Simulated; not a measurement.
# Ge2Pd2, r2SCAN: a self-consistent calculation at fixed positions

Program: an electronic-structure code (development build), plane waves with its own PAW datasets. The cell is a known structure type with other elements put in, at an estimated volume. It was generated, and needn't be a real material.

## Input

Lengths are in Å, energies in eV and positions fractional. Keys for the starting density, mixing and convergence are left out.

```yaml
crystal:
  lattice:
    - [1.87343321, 3.24487885, 0.0]
    - [-1.87343321, 3.24487885, 0.0]
    - [0.0, 0.0, 5.14041506]
  atoms:
    - { symbol: Ge, position: [0.3333, 0.3334, 0.25] }
    - { symbol: Ge, position: [0.6666, 0.6667, 0.75] }
    - { symbol: Pd, position: [0.0, 0.0, 0.0] }
    - { symbol: Pd, position: [0.0, 0.0, 0.5] }
kpoints:
  mp_grid: { grid: [6, 6, 4], shift: [0.0, 0.0, 0.5] }
magnetization:
  spin_polarized: false
scf:
  occupations: { method: methfessel_paxton, width: 0.2771 }
  lower_state_search: "off"
hamiltonian:
  pseudopotentials: { kind: paw }
  xc: r2scan
basis:
  ecutwfc: 500
```

## Result

- Free energy: -22578.3235 eV per cell, -5644.5809 eV per atom (its zero depends on the PAW datasets)
- Energy extrapolated to zero smearing: -22578.3260 eV per cell
- Valence electrons: 64
- k-points at the start of the run: 26
- Spin: not polarised

Electrons near each atom are the smooth valence density's integral over a sphere (radii in Å: Ge 1.40, Pd 1.40). The spheres may overlap, only waves up to 11 Å⁻¹ are summed, and the values aren't ionic charges.

| Atom | Electrons |
|---|---|
| Ge 1 | 13.15 |
| Ge 2 | 13.15 |
| Pd 3 | 17.76 |
| Pd 4 | 17.76 |

Long-wave Fourier components of the smooth valence density, as its integral over the cell times exp(-iG·r), in electrons:

| h k l | d, Å | Re | Im |
|---|---|---|---|
| 0 1 0 | 3.245 | 14.6 | 0.00 |
| 1 0 0 | 3.245 | 14.6 | 0.00 |
| 1 1 0 | 3.245 | 14.6 | 0.00 |
| 0 1 1 | 2.744 | -15.8 | 0.00 |
| 0 1 -1 | 2.744 | 15.8 | 0.00 |
| 1 0 1 | 2.744 | -15.8 | 0.00 |
| 1 0 -1 | 2.744 | 15.8 | 0.00 |
| 1 1 1 | 2.744 | 15.8 | 0.00 |
| 1 1 -1 | 2.744 | -15.8 | 0.00 |
| 0 0 2 | 2.570 | 2.73 | 0.00 |
| 0 1 2 | 2.015 | 22.3 | 0.00 |
| 0 1 -2 | 2.015 | 22.3 | 0.00 |
| 1 0 2 | 2.015 | 22.3 | 0.00 |
| 1 0 -2 | 2.015 | 22.3 | 0.00 |

This state isn't known to be the ground state.
